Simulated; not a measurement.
# SmNi2Sn2, r2SCAN: a self-consistent calculation at fixed positions

Program: an electronic-structure code (development build), plane waves with its own PAW datasets. The cell is strained, with displaced atoms. It was generated, and needn't be a real material.

## Input

Lengths are in Å, energies in eV and positions fractional. Keys for the starting density, mixing and convergence are left out.

```yaml
crystal:
  lattice:
    - [0.015861, 4.361967, -0.035523]
    - [4.280753, 0.015861, 0.031055]
    - [2.112626, 2.229728, -5.00324]
  atoms:
    - { symbol: Sm, position: [0.022279, 0.992995, 0.996107] }
    - { symbol: Ni, position: [0.78127, 0.240327, 0.452885] }
    - { symbol: Ni, position: [0.231066, 0.716182, 0.51563] }
    - { symbol: Sn, position: [0.381383, 0.380561, 0.245755] }
    - { symbol: Sn, position: [0.638375, 0.605972, 0.746294] }
kpoints:
  mp_grid: { grid: [5, 5, 4], shift: [0.0, 0.0, 0.5] }
magnetization:
  spin_polarized: false
scf:
  occupations: { method: fermi_dirac }
  lower_state_search: standard
hamiltonian:
  pseudopotentials: { kind: paw }
  xc: r2scan
basis:
  ecutwfc: 500
```

## Result

- Free energy: -32022.4787 eV per cell, -6404.4957 eV per atom (its zero depends on the PAW datasets)
- Energy extrapolated to zero smearing: -32022.3677 eV per cell
- Valence electrons: 80
- k-points at the start of the run: 50
- Spin: not polarised

Electrons near each atom are the smooth valence density's integral over a sphere (radii in Å: Sm 1.40, Ni 1.38, Sn 1.40). The spheres may overlap, only waves up to 11 Å⁻¹ are summed, and the values aren't ionic charges.

| Atom | Electrons |
|---|---|
| Sm 1 | 13.70 |
| Ni 2 | 17.82 |
| Ni 3 | 17.84 |
| Sn 4 | 12.74 |
| Sn 5 | 12.69 |

Long-wave Fourier components of the smooth valence density, as its integral over the cell times exp(-iG·r), in electrons:

| h k l | d, Å | Re | Im |
|---|---|---|---|
| 0 0 1 | 5.000 | -19.2 | -2.84 |
| 1 0 1 | 4.022 | -2.51 | -0.66 |
| 1 0 0 | 3.974 | 1.74 | -0.85 |
| 0 1 0 | 3.956 | -6.67 | -0.49 |
| 0 1 1 | 3.915 | -5.80 | -1.01 |
| 1 1 1 | 3.067 | -1.69 | -5.99 |
| 1 -1 0 | 3.043 | -2.08 | 1.49 |
| 1 0 2 | 2.670 | 11.7 | -1.79 |
| 0 1 -1 | 2.649 | 23.9 | 0.57 |
| 1 0 -1 | 2.628 | 8.96 | -0.92 |
| 1 -1 1 | 2.625 | 34.1 | -3.24 |
| 1 1 2 | 2.615 | 30.7 | 6.96 |
| 1 1 0 | 2.613 | 32.8 | 1.71 |
| 0 1 2 | 2.612 | 25.7 | 4.30 |

This state isn't known to be the ground state.
